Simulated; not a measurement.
# Ga2Ca2, PBE: a self-consistent calculation at fixed positions

Program: an electronic-structure code (development build), plane waves with its own PAW datasets. The cell is a known structure type with other elements put in, at an estimated volume. It was generated, and needn't be a real material.

## Input

Lengths are in Å, energies in eV and positions fractional. Keys for the starting density, mixing and convergence are left out.

```yaml
crystal:
  lattice:
    - [-4.04194, 0.0, 0.0]
    - [0.0, -4.744886, 0.0]
    - [0.0, 2.372443, 5.579635]
  atoms:
    - { symbol: Ga, position: [0.75, 0.07, 0.14] }
    - { symbol: Ga, position: [0.25, 0.93, 0.86] }
    - { symbol: Ca, position: [0.75, 0.36, 0.72] }
    - { symbol: Ca, position: [0.25, 0.64, 0.28] }
kpoints:
  mp_grid: { grid: [5, 4, 3], shift: [0.5, 0.0, 0.5] }
magnetization:
  spin_polarized: false
scf:
  occupations: { method: cold, width: 0.0509 }
  lower_state_search: "off"
hamiltonian:
  pseudopotentials: { kind: paw }
  xc: pbe
basis:
  ecutwfc: 420
```

## Result

- Free energy: -11201.4479 eV per cell, -2800.3620 eV per atom (its zero depends on the PAW datasets)
- Energy extrapolated to zero smearing: -11201.4486 eV per cell
- Valence electrons: 46
- k-points at the start of the run: 21
- Spin: not polarised

Electrons near each atom are the smooth valence density's integral over a sphere (radii in Å: Ga 1.40, Ca 1.40). The spheres may overlap, only waves up to 11 Å⁻¹ are summed, and the values aren't ionic charges.

| Atom | Electrons |
|---|---|
| Ga 1 | 12.05 |
| Ga 2 | 12.05 |
| Ca 3 | 8.41 |
| Ca 4 | 8.41 |

Long-wave Fourier components of the smooth valence density, as its integral over the cell times exp(-iG·r), in electrons:

| h k l | d, Å | Re | Im |
|---|---|---|---|
| 0 0 1 | 5.580 | 11.7 | 0.00 |
| 0 1 0 | 4.367 | 10.3 | 0.00 |
| 0 1 -1 | 4.367 | 10.3 | 0.00 |
| 1 0 1 | 3.273 | 2.98 | 0.00 |
| 1 0 -1 | 3.273 | -2.98 | 0.00 |
| 1 1 0 | 2.966 | 16.2 | 0.00 |
| 1 1 -1 | 2.966 | -16.2 | 0.00 |
| 1 -1 0 | 2.966 | -16.2 | 0.00 |
| 1 -1 1 | 2.966 | 16.2 | 0.00 |
| 0 1 1 | 2.927 | 14.0 | 0.00 |
| 0 1 -2 | 2.927 | 14.0 | 0.00 |
| 0 0 2 | 2.790 | -13.1 | 0.00 |
| 0 2 -1 | 2.372 | 24.5 | 0.00 |
| 1 1 1 | 2.371 | 19.4 | 0.00 |

This state isn't known to be the ground state.
